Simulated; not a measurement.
# Rb2F6Sb, r2SCAN: a self-consistent calculation at fixed positions

Program: an electronic-structure code (development build), plane waves with its own PAW datasets. The cell is a known structure type with other elements put in, at an estimated volume, with no exact symmetry. It was generated, and needn't be a real material.

## Input

Lengths are in Å, energies in eV and positions fractional. Keys for the starting density, mixing and convergence are left out.

```yaml
crystal:
  lattice:
    - [6.04042055, 0.08798223, -0.09254735]
    - [-2.94401596, 5.21542911, 0.07873386]
    - [-0.07616907, 0.03084811, 4.90031193]
  atoms:
    - { symbol: Rb, position: [0.321503, 0.661351, 0.693147] }
    - { symbol: Rb, position: [0.670759, 0.34544, 0.310355] }
    - { symbol: F, position: [0.136857, 0.850066, 0.212229] }
    - { symbol: F, position: [0.140503, 0.301347, 0.206807] }
    - { symbol: F, position: [0.73338, 0.859419, 0.221434] }
    - { symbol: F, position: [0.847337, 0.144434, 0.79989] }
    - { symbol: F, position: [0.29187, 0.132426, 0.767704] }
    - { symbol: F, position: [0.863614, 0.702892, 0.794124] }
    - { symbol: Sb, position: [0.986403, 0.010413, 0.008521] }
kpoints:
  mp_grid: { grid: [4, 4, 4], shift: [0.0, 0.5, 0.0] }
magnetization:
  spin_polarized: false
scf:
  occupations: { method: fermi_dirac, width: 0.0459 }
  lower_state_search: "off"
hamiltonian:
  pseudopotentials: { kind: paw }
  xc: r2scan
basis:
  ecutwfc: 500
```

## Result

- Free energy: -17917.2638 eV per cell, -1990.8071 eV per atom (its zero depends on the PAW datasets)
- Energy extrapolated to zero smearing: -17917.2552 eV per cell
- Valence electrons: 75
- k-points at the start of the run: 32
- Spin: not polarised

Electrons near each atom are the smooth valence density's integral over a sphere (radii in Å: Rb 1.40, F 0.96, Sb 1.40). The spheres may overlap, only waves up to 11 Å⁻¹ are summed, and the values aren't ionic charges.

| Atom | Electrons |
|---|---|
| Rb 1 | 7.45 |
| Rb 2 | 7.45 |
| F 3 | 6.82 |
| F 4 | 6.84 |
| F 5 | 6.91 |
| F 6 | 6.92 |
| F 7 | 6.75 |
| F 8 | 6.78 |
| Sb 9 | 15.40 |

Long-wave Fourier components of the smooth valence density, as its integral over the cell times exp(-iG·r), in electrons:

| h k l | d, Å | Re | Im |
|---|---|---|---|
| 1 0 0 | 5.303 | 19.9 | 1.23 |
| 0 1 0 | 5.257 | 17.1 | -0.21 |
| 1 -1 0 | 5.170 | 16.8 | 0.33 |
| 0 0 1 | 4.898 | 15.8 | -0.55 |
| 1 0 -1 | 3.636 | 13.0 | 3.36 |
| 1 -1 -1 | 3.616 | 13.8 | 4.29 |
| 0 1 1 | 3.608 | 13.1 | -0.41 |
| 1 0 1 | 3.562 | 17.3 | -0.08 |
| 0 1 -1 | 3.561 | 14.6 | -0.68 |
| 1 -1 1 | 3.498 | 13.1 | 0.10 |
| 1 1 0 | 3.070 | 8.58 | 1.71 |
| 2 -1 0 | 3.018 | 8.10 | 3.42 |
| 1 -2 0 | 2.993 | 6.82 | 0.68 |
| 2 0 0 | 2.651 | -9.97 | 2.45 |

This state isn't known to be the ground state.
